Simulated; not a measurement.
# Ba3Co2Cl8, LDA: a self-consistent calculation at fixed positions

Program: an electronic-structure code (development build), plane waves with its own PAW datasets. The cell is a known structure type with other elements put in, at an estimated volume. It was generated, and needn't be a real material.

## Input

Lengths are in Å, energies in eV and positions fractional. Keys for the starting density, mixing and convergence are left out.

```yaml
crystal:
  lattice:
    - [6.855831, 0.0, 0.0]
    - [-3.4279155, 5.93732638, 0.0]
    - [-3.4279155, 1.97910516, 8.49009618]
  atoms:
    - { symbol: Ba, position: [0.0, 0.0, 0.0] }
    - { symbol: Ba, position: [0.2053, 0.7947, 0.6159] }
    - { symbol: Ba, position: [0.7947, 0.2053, 0.3841] }
    - { symbol: Co, position: [0.408, 0.592, 0.224] }
    - { symbol: Co, position: [0.592, 0.408, 0.776] }
    - { symbol: Cl, position: [0.327, 0.673, 0.981] }
    - { symbol: Cl, position: [0.673, 0.327, 0.019] }
    - { symbol: Cl, position: [0.738, 0.262, 0.694] }
    - { symbol: Cl, position: [0.738, 0.782, 0.694] }
    - { symbol: Cl, position: [0.218, 0.262, 0.694] }
    - { symbol: Cl, position: [0.262, 0.738, 0.306] }
    - { symbol: Cl, position: [0.782, 0.738, 0.306] }
    - { symbol: Cl, position: [0.262, 0.218, 0.306] }
kpoints:
  mp_grid: { grid: [3, 3, 2], shift: [0.0, 0.0, 0.5] }
magnetization:
  spin_polarized: false
scf:
  occupations: { method: fermi_dirac, width: 0.0176 }
  lower_state_search: "off"
hamiltonian:
  pseudopotentials: { kind: paw }
  xc: lda
basis:
  ecutwfc: 420
```

## Result

- Free energy: -35835.5201 eV per cell, -2756.5785 eV per atom (its zero depends on the PAW datasets)
- Energy extrapolated to zero smearing: -35835.5036 eV per cell
- Valence electrons: 120
- k-points at the start of the run: 6
- Spin: not polarised

Electrons near each atom are the smooth valence density's integral over a sphere (radii in Å: Ba 1.40, Co 1.39, Cl 1.28). The spheres may overlap, only waves up to 11 Å⁻¹ are summed, and the values aren't ionic charges.

| Atom | Electrons |
|---|---|
| Ba 1 | 7.27 |
| Ba 2 | 7.28 |
| Ba 3 | 7.28 |
| Co 4 | 17.24 |
| Co 5 | 17.24 |
| Cl 6 | 6.32 |
| Cl 7 | 6.32 |
| Cl 8 | 6.27 |
| Cl 9 | 6.27 |
| Cl 10 | 6.27 |
| Cl 11 | 6.27 |
| Cl 12 | 6.27 |
| Cl 13 | 6.27 |

Long-wave Fourier components of the smooth valence density, as its integral over the cell times exp(-iG·r), in electrons:

| h k l | d, Å | Re | Im |
|---|---|---|---|
| 0 0 1 | 8.490 | 0.64 | 0.00 |
| 1 0 0 | 5.782 | -20.0 | 0.00 |
| 1 -1 -1 | 5.782 | -20.0 | 0.00 |
| 0 1 0 | 5.782 | -20.0 | 0.00 |
| 1 0 -1 | 5.381 | 11.8 | 0.00 |
| 1 -1 0 | 5.381 | 11.9 | 0.00 |
| 0 1 1 | 5.381 | 11.8 | 0.00 |
| 0 1 -1 | 4.343 | -22.7 | 0.00 |
| 1 0 1 | 4.343 | -22.7 | 0.00 |
| 1 -1 -2 | 4.343 | -22.7 | 0.00 |
| 0 0 2 | 4.245 | -33.8 | 0.00 |
| 1 0 -2 | 3.866 | 28.9 | 0.00 |
| 1 -1 1 | 3.866 | 28.9 | 0.00 |
| 0 1 2 | 3.866 | 28.9 | 0.00 |

This state isn't known to be the ground state.
